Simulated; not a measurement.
# N4O4S6, a composed functional: a self-consistent calculation at fixed positions

Program: an electronic-structure code (development build), plane waves with its own PAW datasets. The cell is a known structure type with other elements put in, at an estimated volume, with no exact symmetry. It was generated, and needn't be a real material.

## Input

Lengths are in Å, energies in eV and positions fractional. Keys for the starting density, mixing and convergence are left out.

```yaml
crystal:
  lattice:
    - [-6.76717986, -0.01409003, -0.01359243]
    - [-0.00939369, -4.54682428, 0.00508547]
    - [-0.97493417, 2.26219575, 8.47795551]
  atoms:
    - { symbol: "N", position: [0.879084, 0.214256, 0.310916] }
    - { symbol: "N", position: [0.609288, 0.870338, 0.685592] }
    - { symbol: "N", position: [0.104185, 0.809887, 0.68234] }
    - { symbol: "N", position: [0.363457, 0.098895, 0.315203] }
    - { symbol: O, position: [0.810504, 0.709299, 0.133873] }
    - { symbol: O, position: [0.668469, 0.560411, 0.879417] }
    - { symbol: O, position: [0.187558, 0.301064, 0.865568] }
    - { symbol: O, position: [0.329535, 0.445569, 0.147785] }
    - { symbol: S, position: [0.760407, 0.825813, 0.99379] }
    - { symbol: S, position: [0.251734, 0.121646, 0.01419] }
    - { symbol: S, position: [0.862298, 0.891138, 0.322025] }
    - { symbol: S, position: [0.623312, 0.558362, 0.69828] }
    - { symbol: S, position: [0.125384, 0.110468, 0.667414] }
    - { symbol: S, position: [0.369845, 0.470411, 0.298318] }
kpoints:
  mp_grid: { grid: [3, 4, 2], shift: [0.0, 0.5, 0.0] }
magnetization:
  spin_polarized: false
scf:
  occupations: { method: fermi_dirac }
  lower_state_search: "off"
hamiltonian:
  pseudopotentials: { kind: paw }
  xc: { exchange: slater, correlation: pbe }
basis:
  ecutwfc: 420
```

## Result

- Free energy: -8756.3444 eV per cell, -625.4532 eV per atom (its zero depends on the PAW datasets)
- Energy extrapolated to zero smearing: -8756.3244 eV per cell
- Valence electrons: 80
- k-points at the start of the run: 12
- Spin: not polarised

Electrons near each atom are the smooth valence density's integral over a sphere (radii in Å: N 1.02, O 0.95, S 1.32). The spheres may overlap, only waves up to 11 Å⁻¹ are summed, and the values aren't ionic charges.

| Atom | Electrons |
|---|---|
| N 1 | 4.88 |
| N 2 | 4.99 |
| N 3 | 5.06 |
| N 4 | 4.54 |
| O 5 | 5.89 |
| O 6 | 5.93 |
| O 7 | 5.57 |
| O 8 | 6.10 |
| S 9 | 6.91 |
| S 10 | 5.43 |
| S 11 | 6.26 |
| S 12 | 6.65 |
| S 13 | 6.35 |
| S 14 | 7.18 |

Long-wave Fourier components of the smooth valence density, as its integral over the cell times exp(-iG·r), in electrons:

| h k l | d, Å | Re | Im |
|---|---|---|---|
| 0 0 1 | 8.482 | 10.1 | -1.18 |
| 1 0 0 | 6.724 | -0.78 | -0.12 |
| 1 0 1 | 5.585 | -2.25 | 0.93 |
| 1 0 -1 | 5.002 | -0.73 | 0.83 |
| 0 1 0 | 4.394 | -0.57 | 2.00 |
| 0 1 -1 | 4.389 | -1.86 | 0.50 |
| 0 0 2 | 4.241 | -16.2 | -0.66 |
| 1 0 2 | 3.785 | 0.24 | 0.96 |
| 1 1 0 | 3.735 | -11.0 | -2.12 |
| 1 -1 1 | 3.719 | 14.8 | -0.41 |
| 1 1 -1 | 3.634 | -24.7 | 0.16 |
| 1 -1 0 | 3.624 | 27.4 | -0.03 |
| 0 1 1 | 3.547 | -12.7 | 0.88 |
| 0 1 -2 | 3.540 | -10.1 | 1.53 |

This state isn't known to be the ground state.
